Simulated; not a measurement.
# Ga4Na4P8K8, r2SCAN: a self-consistent calculation at fixed positions

Program: an electronic-structure code (development build), plane waves with its own PAW datasets. The cell is a slab in vacuum. It was generated, and needn't be a real material.

## Input

Lengths are in Å, energies in eV and positions fractional. Keys for the starting density, mixing and convergence are left out.

```yaml
crystal:
  lattice:
    - [9.309421, 0.0, 0.0]
    - [0.900922, -8.216294, 0.0]
    - [0.0, 0.0, 17.434321]
  atoms:
    - { symbol: Ga, position: [0.379902, 0.06602, 0.054792] }
    - { symbol: Ga, position: [0.849929, 0.336152, 0.27343] }
    - { symbol: Ga, position: [0.097713, 0.19862, 0.166175] }
    - { symbol: Ga, position: [0.60398, 0.463075, 0.386015] }
    - { symbol: Na, position: [0.858538, 0.065209, 0.048943] }
    - { symbol: Na, position: [0.362225, 0.341814, 0.277681] }
    - { symbol: Na, position: [0.597111, 0.196648, 0.158719] }
    - { symbol: Na, position: [0.08507, 0.487867, 0.383615] }
    - { symbol: P, position: [0.360974, 0.333229, 0.114141] }
    - { symbol: P, position: [0.822154, 0.602184, 0.328164] }
    - { symbol: P, position: [0.153162, 0.93459, 0.108557] }
    - { symbol: P, position: [0.64314, 0.190321, 0.321968] }
    - { symbol: P, position: [0.6156, 0.915634, 0.086476] }
    - { symbol: P, position: [0.088638, 0.198222, 0.304944] }
    - { symbol: P, position: [0.907564, 0.350306, 0.139876] }
    - { symbol: P, position: [0.375554, 0.63876, 0.349389] }
    - { symbol: K, position: [0.374617, 0.678317, 0.020215] }
    - { symbol: K, position: [0.849396, 0.947637, 0.236766] }
    - { symbol: K, position: [0.113822, 0.592541, 0.194518] }
    - { symbol: K, position: [0.593158, 0.884663, 0.413875] }
    - { symbol: K, position: [0.628283, 0.556989, 0.202439] }
    - { symbol: K, position: [0.099903, 0.861573, 0.408821] }
    - { symbol: K, position: [0.855174, 0.693629, 0.028896] }
    - { symbol: K, position: [0.356593, 0.953, 0.244156] }
kpoints:
  mp_grid: { grid: [2, 3, 1], shift: [0.0, 0.5, 0.0] }
magnetization:
  spin_polarized: false
scf:
  occupations: { method: fermi_dirac }
  lower_state_search: "off"
hamiltonian:
  pseudopotentials: { kind: paw }
  xc: r2scan
basis:
  ecutwfc: 500
```

## Result

- Free energy: -39536.1185 eV per cell, -1647.3383 eV per atom (its zero depends on the PAW datasets)
- Energy extrapolated to zero smearing: -39536.0995 eV per cell
- Valence electrons: 200
- k-points at the start of the run: 4
- Spin: not polarised

Electrons near each atom are the smooth valence density's integral over a sphere (radii in Å: Ga 1.40, Na 1.40, P 1.39, K 1.40). The spheres may overlap, only waves up to 11 Å⁻¹ are summed, and the values aren't ionic charges.

| Atom | Electrons |
|---|---|
| Ga 1 | 11.87 |
| Ga 2 | 12.21 |
| Ga 3 | 12.33 |
| Ga 4 | 11.81 |
| Na 5 | 8.29 |
| Na 6 | 8.36 |
| Na 7 | 8.49 |
| Na 8 | 8.32 |
| P 9 | 4.39 |
| P 10 | 4.45 |
| P 11 | 4.40 |
| P 12 | 4.43 |
| P 13 | 4.41 |
| P 14 | 4.49 |
| P 15 | 4.73 |
| P 16 | 4.32 |
| K 17 | 7.83 |
| K 18 | 7.87 |
| K 19 | 7.88 |
| K 20 | 7.84 |
| K 21 | 7.91 |
| K 22 | 7.83 |
| K 23 | 7.85 |
| K 24 | 7.88 |

Long-wave Fourier components of the smooth valence density, as its integral over the cell times exp(-iG·r), in electrons:

| h k l | d, Å | Re | Im |
|---|---|---|---|
| 0 0 1 | 17.434 | 27.1 | -138 |
| 1 0 0 | 9.254 | -2.44 | 3.98 |
| 0 0 2 | 8.717 | -24.4 | -9.14 |
| 0 1 0 | 8.216 | -0.03 | -16.4 |
| 1 0 1 | 8.174 | 4.35 | -9.48 |
| 1 0 -1 | 8.174 | -4.21 | -3.48 |
| 0 1 1 | 7.432 | 0.22 | 0.21 |
| 0 1 -1 | 7.432 | 48.7 | -14.4 |
| 1 1 0 | 6.506 | 0.20 | -11.2 |
| 1 0 2 | 6.345 | -19.2 | -9.03 |
| 1 0 -2 | 6.345 | -2.64 | 0.25 |
| 1 1 1 | 6.096 | -20.0 | -2.03 |
| 1 1 -1 | 6.096 | 0.45 | 1.94 |
| 0 1 2 | 5.979 | 1.08 | 2.60 |

This state isn't known to be the ground state.
